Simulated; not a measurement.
# NbO2H2, a composed functional: a self-consistent calculation at fixed positions

Program: an electronic-structure code (development build), plane waves with its own PAW datasets. The cell is a known structure type with other elements put in, at an estimated volume. It was generated, and needn't be a real material.

## Input

Lengths are in Å, energies in eV and positions fractional. Keys for the starting density, mixing and convergence are left out.

```yaml
crystal:
  lattice:
    - [3.232357, 0.0, 0.0]
    - [-1.616179, 2.799305, 0.0]
    - [0.0, 0.0, 4.761494]
  atoms:
    - { symbol: Nb, position: [0.0, 0.0, 0.0], spin: 1.0 }
    - { symbol: O, position: [0.3333, 0.6667, 0.2153], spin: 0.0 }
    - { symbol: O, position: [0.6667, 0.3333, 0.7847], spin: 0.0 }
    - { symbol: H, position: [0.3333, 0.6667, 0.4537], spin: 0.0 }
    - { symbol: H, position: [0.6667, 0.3333, 0.5463], spin: 0.0 }
kpoints:
  mp_grid: { grid: [6, 6, 4], shift: [0, 0, 0] }
magnetization:
  spin_polarized: true
scf:
  occupations: { method: fermi_dirac }
hamiltonian:
  pseudopotentials: { kind: paw }
  xc:
    exchange: pbe
    correlation: pbe
    exx: { coeff: 0.248, omega: 0.107 }
basis:
  ecutwfc: 420
```

## Result

- Free energy: -5719.0552 eV per cell, -1143.8110 eV per atom (its zero depends on the PAW datasets)
- Energy extrapolated to zero smearing: -5719.0405 eV per cell
- Valence electrons: 27
- k-points at the start of the run: 47
- Spin: collinear
- Total spin moment of the cell: about 3.0 μB

Electrons near each atom are the smooth valence density's integral over a sphere (radii in Å: Nb 1.40, O 0.95, H 0.66). The spheres may overlap, only waves up to 11 Å⁻¹ are summed, and the values aren't ionic charges. The spin moments are the program's own, from other spheres that don't overlap.

| Atom | Electrons | Spin moment, μB |
|---|---|---|
| Nb 1 | 11.78 | 1.28 |
| O 2 | 5.87 | 0.05 |
| O 3 | 5.87 | 0.05 |
| H 4 | 0.73 | 0.04 |
| H 5 | 0.73 | 0.04 |

Long-wave Fourier components of the smooth valence density, as its integral over the cell times exp(-iG·r), in electrons:

| h k l | d, Å | Re | Im |
|---|---|---|---|
| 0 0 1 | 4.761 | 10.7 | 0.00 |
| 0 1 0 | 2.799 | 1.65 | 0.00 |
| 1 0 0 | 2.799 | 1.65 | 0.00 |
| 1 -1 0 | 2.799 | 1.64 | 0.00 |
| 0 1 1 | 2.413 | 11.4 | 0.00 |
| 0 1 -1 | 2.413 | -1.79 | 0.00 |
| 1 0 1 | 2.413 | -1.79 | 0.00 |
| 1 0 -1 | 2.413 | 11.4 | 0.00 |
| 1 -1 1 | 2.413 | 11.4 | 0.00 |
| 1 -1 -1 | 2.413 | -1.79 | 0.00 |
| 0 0 2 | 2.381 | -1.08 | 0.00 |
| 1 0 2 | 1.814 | 3.63 | 0.00 |
| 1 0 -2 | 1.814 | 6.83 | 0.00 |
| 0 1 2 | 1.814 | 6.83 | 0.00 |

This state isn't known to be the ground state.
